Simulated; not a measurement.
# GaClN2H6, PBE: a self-consistent calculation at fixed positions

Program: an electronic-structure code (development build), plane waves with its own PAW datasets. The system is an isolated atom, molecule or cluster in a periodic box.

## Input

Lengths are in Å, energies in eV and positions fractional. Keys for the starting density, mixing and convergence are left out.

```yaml
crystal:
  lattice:
    - [14.461374, 0.0, 0.0]
    - [0.0, 12.448243, 0.0]
    - [0.0, 0.0, 14.601909]
  atoms:
    - { symbol: Ga, position: [0.533647146, 0.466142352, 0.526407115] }
    - { symbol: Cl, position: [0.636996891, 0.423143627, 0.640490587] }
    - { symbol: "N", position: [0.581518927, 0.471890063, 0.408502492] }
    - { symbol: H, position: [0.602376574, 0.544338932, 0.385155817] }
    - { symbol: H, position: [0.634066375, 0.421707997, 0.39219459] }
    - { symbol: H, position: [0.526326044, 0.460116899, 0.359509413] }
    - { symbol: "N", position: [0.409383096, 0.501170516, 0.557781961] }
    - { symbol: H, position: [0.407285065, 0.578292003, 0.572710039] }
    - { symbol: H, position: [0.363003109, 0.486924551, 0.509470603] }
    - { symbol: H, position: [0.389265571, 0.468214903, 0.615661435] }
kpoints:
  mp_grid: { grid: [1, 1, 1], shift: [0.0, 0.0, 0.0] }
magnetization:
  spin_polarized: false
scf:
  occupations: { method: fermi_dirac, width: 0.0628 }
  lower_state_search: "off"
hamiltonian:
  pseudopotentials: { kind: paw }
  xc: pbe
basis:
  ecutwfc: 420
```

## Result

- Free energy: -5725.5751 eV per cell, -572.5575 eV per atom (its zero depends on the PAW datasets)
- Energy extrapolated to zero smearing: -5725.5725 eV per cell
- Valence electrons: 36
- k-points at the start of the run: 1
- Spin: not polarised

Electrons near each atom are the smooth valence density's integral over a sphere (radii in Å: Ga 1.40, Cl 1.28, N 1.02, H 0.66). The spheres may overlap, only waves up to 11 Å⁻¹ are summed, and the values aren't ionic charges.

| Atom | Electrons |
|---|---|
| Ga 1 | 12.53 |
| Cl 2 | 6.17 |
| N 3 | 5.53 |
| H 4 | 0.96 |
| H 5 | 0.95 |
| H 6 | 0.84 |
| N 7 | 5.65 |
| H 8 | 1.02 |
| H 9 | 1.00 |
| H 10 | 1.01 |

Long-wave Fourier components of the smooth valence density, as its integral over the cell times exp(-iG·r), in electrons:

| h k l | d, Å | Re | Im |
|---|---|---|---|
| 0 0 1 | 14.602 | -30.2 | 5.78 |
| 1 0 0 | 14.461 | -29.8 | 7.37 |
| 0 1 0 | 12.448 | -33.3 | -6.96 |
| 1 0 1 | 10.275 | 24.7 | -8.72 |
| 1 0 -1 | 10.275 | 26.3 | -1.01 |
| 0 1 1 | 9.473 | 30.2 | 0.35 |
| 0 1 -1 | 9.473 | 26.1 | 10.3 |
| 1 1 0 | 9.434 | 31.4 | -0.93 |
| 1 -1 0 | 9.434 | 24.1 | -11.8 |
| 1 1 1 | 7.924 | -27.4 | 4.80 |
| 1 1 -1 | 7.924 | -25.5 | -5.06 |
| 1 -1 1 | 7.924 | -19.7 | 10.4 |
| 1 -1 -1 | 7.924 | -23.0 | 6.79 |
| 0 0 2 | 7.301 | 17.1 | -8.15 |

This state isn't known to be the ground state.
